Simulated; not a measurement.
# Co2VGa, a composed functional: a self-consistent calculation at fixed positions

Program: an electronic-structure code (development build), plane waves with its own PAW datasets. The cell is disordered. It was generated, and needn't be a real material.

## Input

Lengths are in Å, energies in eV and positions fractional. Keys for the starting density, mixing and convergence are left out.

```yaml
crystal:
  lattice:
    - [3.084301, -0.477459, 0.711714]
    - [0.632152, 4.924418, 0.611499]
    - [0.401126, 0.278962, 3.546474]
  atoms:
    - { symbol: Co, position: [0.317758, 0.553009, 0.379733] }
    - { symbol: Co, position: [0.701865, 0.693661, 0.732139] }
    - { symbol: V, position: [0.809238, 0.189466, 0.403655] }
    - { symbol: Ga, position: [0.144797, 0.957297, 0.893842] }
kpoints:
  mp_grid: { grid: [6, 4, 5], shift: [0.0, 0.5, 0.5] }
magnetization:
  spin_polarized: false
scf:
  occupations: { method: fermi_dirac, width: 0.0549 }
  lower_state_search: "off"
hamiltonian:
  pseudopotentials: { kind: paw }
  xc: { exchange: r2scan, correlation: pbesol }
basis:
  ecutwfc: 500
```

## Result

- Free energy: -16984.0397 eV per cell, -4246.0099 eV per atom (its zero depends on the PAW datasets)
- Energy extrapolated to zero smearing: -16984.0108 eV per cell
- Valence electrons: 60
- k-points at the start of the run: 60
- Spin: not polarised

Electrons near each atom are the smooth valence density's integral over a sphere (radii in Å: Co 1.39, V 1.40, Ga 1.40). The spheres may overlap, only waves up to 11 Å⁻¹ are summed, and the values aren't ionic charges.

| Atom | Electrons |
|---|---|
| Co 1 | 17.14 |
| Co 2 | 17.36 |
| V 3 | 12.35 |
| Ga 4 | 12.82 |

Long-wave Fourier components of the smooth valence density, as the integral over the cell of the density times exp(-iG·r), in electrons:

| h k l | d, Å | Re | Im |
|---|---|---|---|
| 0 1 0 | 4.877 | -4.68 | 12.0 |
| 0 0 1 | 3.311 | -10.9 | 5.02 |
| 0 1 1 | 3.076 | -1.37 | 11.7 |
| 1 0 0 | 3.029 | -0.35 | 1.13 |
| 1 0 1 | 2.715 | -4.72 | -3.13 |
| 1 -1 0 | 2.658 | 10.8 | 8.53 |
| 1 1 1 | 2.503 | 10.2 | -23.5 |
| 1 1 0 | 2.496 | 12.4 | -3.46 |
| 0 1 -1 | 2.493 | 25.4 | -3.57 |
| 0 2 0 | 2.438 | 2.14 | -14.8 |
| 1 -1 1 | 2.260 | 18.9 | -2.47 |
| 0 2 1 | 2.213 | 1.21 | 5.02 |
| 1 -2 0 | 1.968 | -5.61 | -26.8 |
| 1 0 -1 | 1.944 | 13.2 | -4.53 |

This state isn't known to be the ground state. Spin polarisation was switched off, and a magnetic state may lie much lower.
